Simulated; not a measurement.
# F6MnRb2Na, r2SCAN: a self-consistent calculation at fixed positions

Program: an electronic-structure code (development build), plane waves with its own PAW datasets. The cell is strained, with displaced atoms. It was generated, and needn't be a real material.

## Input

Lengths are in Å, energies in eV and positions fractional. Keys for the starting density, mixing and convergence are left out.

```yaml
crystal:
  lattice:
    - [-0.101044, 6.054523, 0.008937]
    - [5.828362, -0.101044, -0.012762]
    - [2.873001, 2.970197, -4.383049]
  atoms:
    - { symbol: F, position: [0.238893, 0.222846, 0.533581] }
    - { symbol: F, position: [0.75732, 0.759674, 0.476445] }
    - { symbol: Mn, position: [0.999741, 0.993547, 0.002656] }
    - { symbol: Rb, position: [0.749373, 0.260274, 0.495447] }
    - { symbol: Rb, position: [0.25372, 0.743266, 0.494522] }
    - { symbol: F, position: [0.214229, 0.221988, 0.001579] }
    - { symbol: F, position: [0.211159, 0.796744, 0.005729] }
    - { symbol: F, position: [0.779856, 0.784332, 0.00671] }
    - { symbol: F, position: [0.78505, 0.214888, 0.995024] }
    - { symbol: Na, position: [0.493331, 0.499312, 0.009908] }
kpoints:
  mp_grid: { grid: [4, 4, 4], shift: [0.5, 0.5, 0.0] }
magnetization:
  spin_polarized: false
scf:
  occupations: { method: fermi_dirac }
  lower_state_search: "off"
hamiltonian:
  pseudopotentials: { kind: paw }
  xc: r2scan
basis:
  ecutwfc: 500
```

## Result

- Free energy: -16817.1043 eV per cell, -1681.7104 eV per atom (its zero depends on the PAW datasets)
- Energy extrapolated to zero smearing: -16816.9339 eV per cell
- Valence electrons: 84
- k-points at the start of the run: 32
- Spin: not polarised

Electrons near each atom are the smooth valence density's integral over a sphere (radii in Å: F 0.96, Mn 1.40, Rb 1.40, Na 1.40). The spheres may overlap, only waves up to 11 Å⁻¹ are summed, and the values aren't ionic charges.

| Atom | Electrons |
|---|---|
| F 1 | 6.72 |
| F 2 | 6.72 |
| Mn 3 | 16.12 |
| Rb 4 | 7.46 |
| Rb 5 | 7.46 |
| F 6 | 6.77 |
| F 7 | 6.80 |
| F 8 | 6.79 |
| F 9 | 6.76 |
| Na 10 | 8.30 |

Long-wave Fourier components of the smooth valence density, as the integral over the cell of the density times exp(-iG·r), in electrons:

| h k l | d, Å | Re | Im |
|---|---|---|---|
| 1 0 0 | 4.986 | 11.1 | -0.19 |
| 1 0 1 | 4.973 | 12.0 | -0.05 |
| 0 1 1 | 4.861 | 12.8 | 0.44 |
| 0 1 0 | 4.842 | 11.4 | 0.34 |
| 0 0 1 | 4.381 | 20.4 | -1.01 |
| 1 -1 0 | 4.270 | 21.9 | -0.80 |
| 1 1 1 | 4.128 | 21.4 | 0.48 |
| 1 -1 -1 | 3.066 | 15.9 | 0.54 |
| 1 -1 1 | 3.050 | 15.8 | 0.03 |
| 2 0 1 | 3.026 | 16.3 | -0.31 |
| 1 1 2 | 3.006 | 15.3 | 0.10 |
| 1 1 0 | 3.003 | 15.2 | -0.42 |
| 0 2 1 | 2.913 | 16.2 | 2.59 |
| 1 0 -1 | 2.633 | 5.48 | -0.46 |

This state isn't known to be the ground state. Spin polarisation was switched off, and a magnetic state may lie much lower.
